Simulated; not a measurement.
# FeO3La, PBEsol with spin-orbit coupling: a self-consistent calculation at fixed positions

Program: an electronic-structure code (development build), plane waves with its own PAW datasets. The cell is strained, with displaced atoms. It was generated, and needn't be a real material.

## Input

Lengths are in Å, energies in eV and positions fractional. Keys for the starting density, mixing and convergence are left out.

```yaml
crystal:
  lattice:
    - [3.88218, 0.002529, -0.001723]
    - [0.002529, 3.830428, 0.077344]
    - [-0.001723, 0.077344, 3.828052]
  atoms:
    - { symbol: Fe, position: [0.547063, 0.484272, 0.502875], spin: 4, spin_axis: [1.0, 0.00065, -0.00044] }
    - { symbol: O, position: [0.527777, 0.494112, 0.958659] }
    - { symbol: O, position: [0.991448, 0.458859, 0.541342] }
    - { symbol: O, position: [0.474692, 0.992316, 0.486884] }
    - { symbol: La, position: [0.962791, 0.03905, 0.95179] }
kpoints:
  mp_grid: { grid: [5, 5, 5], shift: [0.5, 0.5, 0.5] }
magnetization:
  noncollinear: true
  spin_orbit: true
scf:
  occupations: { method: fermi_dirac }
hamiltonian:
  pseudopotentials: { kind: paw_fr }
  xc: pbesol
basis:
  ecutwfc: 420
```

## Result

- Free energy: -12301.5705 eV per cell, -2460.3141 eV per atom (its zero depends on the PAW datasets)
- Energy extrapolated to zero smearing: -12301.5227 eV per cell
- Valence electrons: 45
- k-points at the start of the run: 125
- Spin: spinor wavefunctions
- Total spin moment of the cell: about (0.9, 1.8, 1.9) μB

Electrons near each atom are the smooth valence density's integral over a sphere (radii in Å: Fe 1.40, O 0.95, La 1.40). The spheres may overlap, only waves up to 11 Å⁻¹ are summed, and the values aren't ionic charges. The spin moments are the program's own, under a smooth weight round each atom that overlaps its neighbours', so an atom can show some of a neighbour's spin and they needn't add up to the total.

| Atom | Electrons | Spin moment (x, y, z), μB |
|---|---|---|
| Fe 1 | 17.31 | 0.72, 1.51, 1.56 |
| O 2 | 5.74 | 0.12, 0.25, 0.26 |
| O 3 | 5.78 | 0.11, 0.23, 0.24 |
| O 4 | 5.68 | 0.10, 0.20, 0.21 |
| La 5 | 8.30 | 0.00, 0.01, 0.01 |

Long-wave Fourier components of the smooth valence density, as its integral over the cell times exp(-iG·r), in electrons:

| h k l | d, Å | Re | Im |
|---|---|---|---|
| 1 0 0 | 3.882 | -11.6 | 5.43 |
| 0 1 0 | 3.828 | -12.0 | -3.89 |
| 0 0 1 | 3.826 | -12.3 | 4.13 |
| 0 1 1 | 2.762 | 10.2 | -0.73 |
| 1 1 0 | 2.728 | 9.92 | -4.89 |
| 1 0 -1 | 2.726 | 10.0 | -2.38 |
| 1 -1 0 | 2.724 | 8.65 | -3.05 |
| 1 0 1 | 2.724 | 8.83 | -0.06 |
| 0 1 -1 | 2.653 | 8.59 | 2.65 |
| 1 1 1 | 2.251 | 3.29 | 4.25 |
| 1 -1 -1 | 2.250 | 3.57 | 2.52 |
| 1 1 -1 | 2.192 | 2.26 | 1.98 |
| 1 -1 1 | 2.189 | 2.82 | 4.32 |
| 2 0 0 | 1.941 | 16.1 | -3.78 |

This state isn't known to be the ground state.
